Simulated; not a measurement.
# Mo2Si4, a composed functional: a self-consistent calculation at fixed positions

Program: an electronic-structure code (development build), plane waves with its own PAW datasets. The cell is a known structure type with other elements put in, at an estimated volume. It was generated, and needn't be a real material.

## Input

Lengths are in Å, energies in eV and positions fractional. Keys for the starting density, mixing and convergence are left out.

```yaml
crystal:
  lattice:
    - [3.602079, 0.0, 0.0]
    - [1.80104, -7.08256, 0.0]
    - [0.0, 0.0, -3.56847]
  atoms:
    - { symbol: Mo, position: [0.106, 0.788, 0.75] }
    - { symbol: Mo, position: [0.894, 0.212, 0.25] }
    - { symbol: Si, position: [0.75, 0.5, 0.75] }
    - { symbol: Si, position: [0.25, 0.5, 0.25] }
    - { symbol: Si, position: [0.441, 0.118, 0.75] }
    - { symbol: Si, position: [0.559, 0.882, 0.25] }
kpoints:
  mp_grid: { grid: [5, 3, 5], shift: [0.0, 0.5, 0.0] }
magnetization:
  spin_polarized: false
scf:
  occupations: { method: fermi_dirac }
  lower_state_search: "off"
hamiltonian:
  pseudopotentials: { kind: paw }
  xc:
    exchange: { pbe: { weight: 1.0, kappa: 0.675, mu: 0.215 } }
    correlation: pbe
basis:
  ecutwfc: 420
```

## Result

- Free energy: -12437.6212 eV per cell, -2072.9369 eV per atom (its zero depends on the PAW datasets)
- Energy extrapolated to zero smearing: -12437.5498 eV per cell
- Valence electrons: 44
- k-points at the start of the run: 24
- Spin: not polarised

Electrons near each atom are the smooth valence density's integral over a sphere (radii in Å: Mo 1.40, Si 1.40). The spheres may overlap, only waves up to 11 Å⁻¹ are summed, and the values aren't ionic charges.

| Atom | Electrons |
|---|---|
| Mo 1 | 12.73 |
| Mo 2 | 12.73 |
| Si 3 | 3.57 |
| Si 4 | 3.57 |
| Si 5 | 3.64 |
| Si 6 | 3.64 |

Long-wave Fourier components of the smooth valence density, as its integral over the cell times exp(-iG·r), in electrons:

| h k l | d, Å | Re | Im |
|---|---|---|---|
| 0 1 0 | 7.083 | 4.19 | 0.00 |
| 0 2 0 | 3.541 | -12.6 | 0.00 |
| 1 0 0 | 3.491 | 11.1 | 0.00 |
| 1 1 0 | 3.491 | 11.1 | 0.00 |
| 0 1 1 | 3.187 | -14.3 | 0.00 |
| 0 1 -1 | 3.187 | 14.3 | 0.00 |
| 1 2 0 | 2.864 | -7.01 | 0.00 |
| 1 -1 0 | 2.864 | -7.01 | 0.00 |
| 0 2 1 | 2.514 | -4.55 | 0.00 |
| 0 2 -1 | 2.514 | 4.55 | 0.00 |
| 1 0 1 | 2.495 | 6.95 | 0.00 |
| 1 0 -1 | 2.495 | -6.95 | 0.00 |
| 1 1 1 | 2.495 | -6.95 | 0.00 |
| 1 1 -1 | 2.495 | 6.95 | 0.00 |

This state isn't known to be the ground state.
